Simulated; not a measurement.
# Se8Sr4Ge2, r2SCAN: a self-consistent calculation at fixed positions

Program: an electronic-structure code (development build), plane waves with its own PAW datasets. The cell is strained, with displaced atoms. It was generated, and needn't be a real material.

## Input

Lengths are in Å, energies in eV and positions fractional. Keys for the starting density, mixing and convergence are left out.

```yaml
crystal:
  lattice:
    - [-10.487619, 0.115083, -0.026094]
    - [0.068393, -5.221191, 3.728212]
    - [-0.049588, 5.212913, 3.716437]
  atoms:
    - { symbol: Se, position: [0.438622, 0.132921, 0.569948] }
    - { symbol: Se, position: [0.55805, 0.575611, 0.13845] }
    - { symbol: Se, position: [0.059366, 0.138024, 0.571289] }
    - { symbol: Se, position: [0.936728, 0.577737, 0.144733] }
    - { symbol: Sr, position: [0.747431, 0.366068, 0.73632] }
    - { symbol: Sr, position: [0.250813, 0.742496, 0.36403] }
    - { symbol: Se, position: [0.751961, 0.837805, 0.698058] }
    - { symbol: Se, position: [0.252044, 0.70591, 0.838943] }
    - { symbol: Ge, position: [0.74855, 0.764852, 0.308804] }
    - { symbol: Ge, position: [0.251379, 0.312684, 0.76093] }
    - { symbol: Se, position: [0.749772, 0.109601, 0.261209] }
    - { symbol: Se, position: [0.250094, 0.268728, 0.111666] }
    - { symbol: Sr, position: [0.001511, 0.995188, 0.999901] }
    - { symbol: Sr, position: [0.501543, 0.00579, 0.001238] }
kpoints:
  mp_grid: { grid: [2, 3, 3], shift: [0.0, 0.5, 0.5] }
magnetization:
  spin_polarized: false
scf:
  occupations: { method: gaussian, width: 0.0622 }
  lower_state_search: "off"
hamiltonian:
  pseudopotentials: { kind: paw }
  xc: r2scan
basis:
  ecutwfc: 500
```

## Result

- Free energy: -66672.3179 eV per cell, -4762.3084 eV per atom (its zero depends on the PAW datasets)
- Energy extrapolated to zero smearing: -66672.3179 eV per cell
- Valence electrons: 196
- k-points at the start of the run: 10
- Spin: not polarised

Electrons near each atom are the smooth valence density's integral over a sphere (radii in Å: Se 1.40, Sr 1.40, Ge 1.40). The spheres may overlap, only waves up to 11 Å⁻¹ are summed, and the values aren't ionic charges.

| Atom | Electrons |
|---|---|
| Se 1 | 15.06 |
| Se 2 | 15.06 |
| Se 3 | 15.05 |
| Se 4 | 15.07 |
| Sr 5 | 7.98 |
| Sr 6 | 7.99 |
| Se 7 | 15.12 |
| Se 8 | 15.11 |
| Ge 9 | 13.12 |
| Ge 10 | 13.05 |
| Se 11 | 15.20 |
| Se 12 | 15.17 |
| Sr 13 | 8.00 |
| Sr 14 | 7.99 |

Long-wave Fourier components of the smooth valence density, as the integral over the cell of the density times exp(-iG·r), in electrons:

| h k l | d, Å | Re | Im |
|---|---|---|---|
| 1 0 0 | 10.486 | -0.58 | 0.05 |
| 0 1 0 | 6.066 | 13.0 | -2.85 |
| 0 0 1 | 6.054 | 11.3 | -5.23 |
| 1 -1 0 | 5.290 | 26.7 | 8.50 |
| 1 0 1 | 5.263 | 25.9 | -8.72 |
| 2 0 0 | 5.243 | -39.2 | 1.15 |
| 1 0 -1 | 5.223 | -27.1 | -8.59 |
| 0 1 -1 | 5.216 | -35.7 | 0.16 |
| 1 1 0 | 5.212 | -26.2 | 9.00 |
| 1 -1 1 | 4.712 | -2.65 | -0.13 |
| 1 1 -1 | 4.629 | 3.86 | 0.14 |
| 2 -1 0 | 4.000 | 4.71 | 9.84 |
| 2 0 1 | 3.981 | 3.06 | -10.7 |
| 2 0 -1 | 3.946 | 3.15 | 10.2 |

This state isn't known to be the ground state.
